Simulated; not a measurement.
# Cs2Lu2Cd2Hg6, a composed functional: a self-consistent calculation at fixed positions

Program: an electronic-structure code (development build), plane waves with its own PAW datasets. The cell is a known structure type with other elements put in, then strained and with its atoms displaced. It was generated, and needn't be a real material.

## Input

Lengths are in Å, energies in eV and positions fractional. Keys for the starting density, mixing and convergence are left out.

```yaml
crystal:
  lattice:
    - [4.340017, 0.046403, 0.03541]
    - [2.082085, -8.367549, -0.001419]
    - [-0.093004, -0.026509, -11.490312]
  atoms:
    - { symbol: Cs, position: [0.765259, 0.464001, 0.241326] }
    - { symbol: Cs, position: [0.270214, 0.527184, 0.76761] }
    - { symbol: Lu, position: [0.981314, 0.020326, 0.50056] }
    - { symbol: Lu, position: [0.938525, 0.999736, 0.028358] }
    - { symbol: Cd, position: [0.47492, 0.093313, 0.247795] }
    - { symbol: Cd, position: [0.544445, 0.878822, 0.752824] }
    - { symbol: Hg, position: [0.434177, 0.221173, 0.474365] }
    - { symbol: Hg, position: [0.609906, 0.779345, 0.93854] }
    - { symbol: Hg, position: [0.645681, 0.762817, 0.536711] }
    - { symbol: Hg, position: [0.427504, 0.212473, 0.051022] }
    - { symbol: Hg, position: [0.041149, 0.93165, 0.23932] }
    - { symbol: Hg, position: [0.926422, 0.118119, 0.756394] }
kpoints:
  mp_grid: { grid: [4, 2, 2], shift: [0.5, 0.5, 0.5] }
magnetization:
  spin_polarized: false
scf:
  occupations: { method: fermi_dirac }
  lower_state_search: "off"
hamiltonian:
  pseudopotentials: { kind: paw }
  xc: { exchange: slater, correlation: pbe }
basis:
  ecutwfc: 420
```

## Result

- Free energy: -136393.7923 eV per cell, -11366.1494 eV per atom (its zero depends on the PAW datasets)
- Energy extrapolated to zero smearing: -136393.6786 eV per cell
- Valence electrons: 228
- k-points at the start of the run: 8
- Spin: not polarised

Electrons near each atom are the smooth valence density's integral over a sphere (radii in Å: Cs 1.40, Lu 1.40, Cd 1.40, Hg 1.40). The spheres may overlap, only waves up to 11 Å⁻¹ are summed, and the values aren't ionic charges.

| Atom | Electrons |
|---|---|
| Cs 1 | 6.65 |
| Cs 2 | 6.66 |
| Lu 3 | 22.85 |
| Lu 4 | 23.05 |
| Cd 5 | 19.06 |
| Cd 6 | 19.01 |
| Hg 7 | 18.64 |
| Hg 8 | 18.78 |
| Hg 9 | 18.55 |
| Hg 10 | 18.75 |
| Hg 11 | 18.82 |
| Hg 12 | 18.52 |

Long-wave Fourier components of the smooth valence density, as its integral over the cell times exp(-iG·r), in electrons:

| h k l | d, Å | Re | Im |
|---|---|---|---|
| 0 0 1 | 11.489 | 2.02 | -1.69 |
| 0 1 0 | 8.389 | 105 | -5.21 |
| 0 1 1 | 6.789 | -21.6 | -6.50 |
| 0 1 -1 | 6.761 | 28.1 | 12.2 |
| 0 0 2 | 5.745 | 18.6 | -8.47 |
| 0 1 2 | 4.749 | -0.36 | -11.1 |
| 0 1 -2 | 4.730 | 14.8 | 6.68 |
| 1 0 0 | 4.222 | -13.7 | 24.1 |
| 0 2 0 | 4.195 | 8.60 | -11.5 |
| 1 1 0 | 4.179 | -1.43 | 11.2 |
| 1 0 -1 | 3.985 | 14.6 | 6.55 |
| 1 1 -1 | 3.946 | -23.5 | 10.7 |
| 0 2 1 | 3.946 | -1.34 | -12.6 |
| 1 0 1 | 3.942 | -17.8 | -3.03 |

This state isn't known to be the ground state.
